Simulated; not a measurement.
# C4H8, PBE: a self-consistent calculation at fixed positions

Program: an electronic-structure code (development build), plane waves with its own PAW datasets. The system is an isolated atom, molecule or cluster in a periodic box.

## Input

Lengths are in Å, energies in eV and positions fractional. Keys for the starting density, mixing and convergence are left out.

```yaml
crystal:
  lattice:
    - [16.30725, 0.0, 0.0]
    - [0.0, 14.790032, 0.0]
    - [0.0, 0.0, 14.256866]
  atoms:
    - { symbol: C, position: [0.482154574, 0.46954168, 0.467814114] }
    - { symbol: C, position: [0.512722877, 0.555209234, 0.511428671] }
    - { symbol: C, position: [0.598944226, 0.537044317, 0.54793053] }
    - { symbol: C, position: [0.404746143, 0.454991305, 0.445876467] }
    - { symbol: H, position: [0.524472364, 0.408269998, 0.453348478] }
    - { symbol: H, position: [0.511825819, 0.604332795, 0.463317532] }
    - { symbol: H, position: [0.477985025, 0.567554362, 0.570071929] }
    - { symbol: H, position: [0.618344586, 0.593743787, 0.589535993] }
    - { symbol: H, position: [0.641145472, 0.528153354, 0.489792043] }
    - { symbol: H, position: [0.603495449, 0.478998894, 0.5889198] }
    - { symbol: H, position: [0.358854528, 0.510656105, 0.461388468] }
    - { symbol: H, position: [0.384677278, 0.395667205, 0.410464007] }
kpoints:
  mp_grid: { grid: [1, 1, 1], shift: [0.0, 0.0, 0.0] }
magnetization:
  spin_polarized: false
scf:
  occupations: { method: fixed }
  lower_state_search: "off"
hamiltonian:
  pseudopotentials: { kind: paw }
  xc: pbe
basis:
  ecutwfc: 420
```

## Result

- Free energy: -1131.2417 eV per cell, -94.2701 eV per atom (its zero depends on the PAW datasets)
- Valence electrons: 24
- k-points at the start of the run: 1
- Spin: not polarised

Electrons near each atom are the smooth valence density's integral over a sphere (radii in Å: C 1.06, H 0.66). The spheres may overlap, only waves up to 11 Å⁻¹ are summed, and the values aren't ionic charges.

| Atom | Electrons |
|---|---|
| C 1 | 4.60 |
| C 2 | 4.88 |
| C 3 | 4.72 |
| C 4 | 4.60 |
| H 5 | 0.80 |
| H 6 | 1.00 |
| H 7 | 0.97 |
| H 8 | 0.90 |
| H 9 | 0.89 |
| H 10 | 0.94 |
| H 11 | 0.82 |
| H 12 | 0.90 |

Long-wave Fourier components of the smooth valence density, as its integral over the cell times exp(-iG·r), in electrons:

| h k l | d, Å | Re | Im |
|---|---|---|---|
| 1 0 0 | 16.307 | -20.7 | 0.63 |
| 0 1 0 | 14.790 | -22.1 | 0.90 |
| 0 0 1 | 14.257 | -22.3 | -0.52 |
| 1 1 0 | 10.955 | 17.0 | -1.46 |
| 1 -1 0 | 10.955 | 21.0 | 0.23 |
| 1 0 1 | 10.733 | 16.8 | -0.08 |
| 1 0 -1 | 10.733 | 21.8 | -1.10 |
| 0 1 1 | 10.264 | 19.1 | -0.47 |
| 0 1 -1 | 10.264 | 22.1 | -1.34 |
| 1 1 1 | 8.687 | -12.4 | 1.10 |
| 1 1 -1 | 8.687 | -19.5 | 1.76 |
| 1 -1 1 | 8.687 | -18.5 | -0.81 |
| 1 -1 -1 | 8.687 | -20.6 | 0.24 |
| 2 0 0 | 8.154 | 12.6 | -0.86 |

This state isn't known to be the ground state.
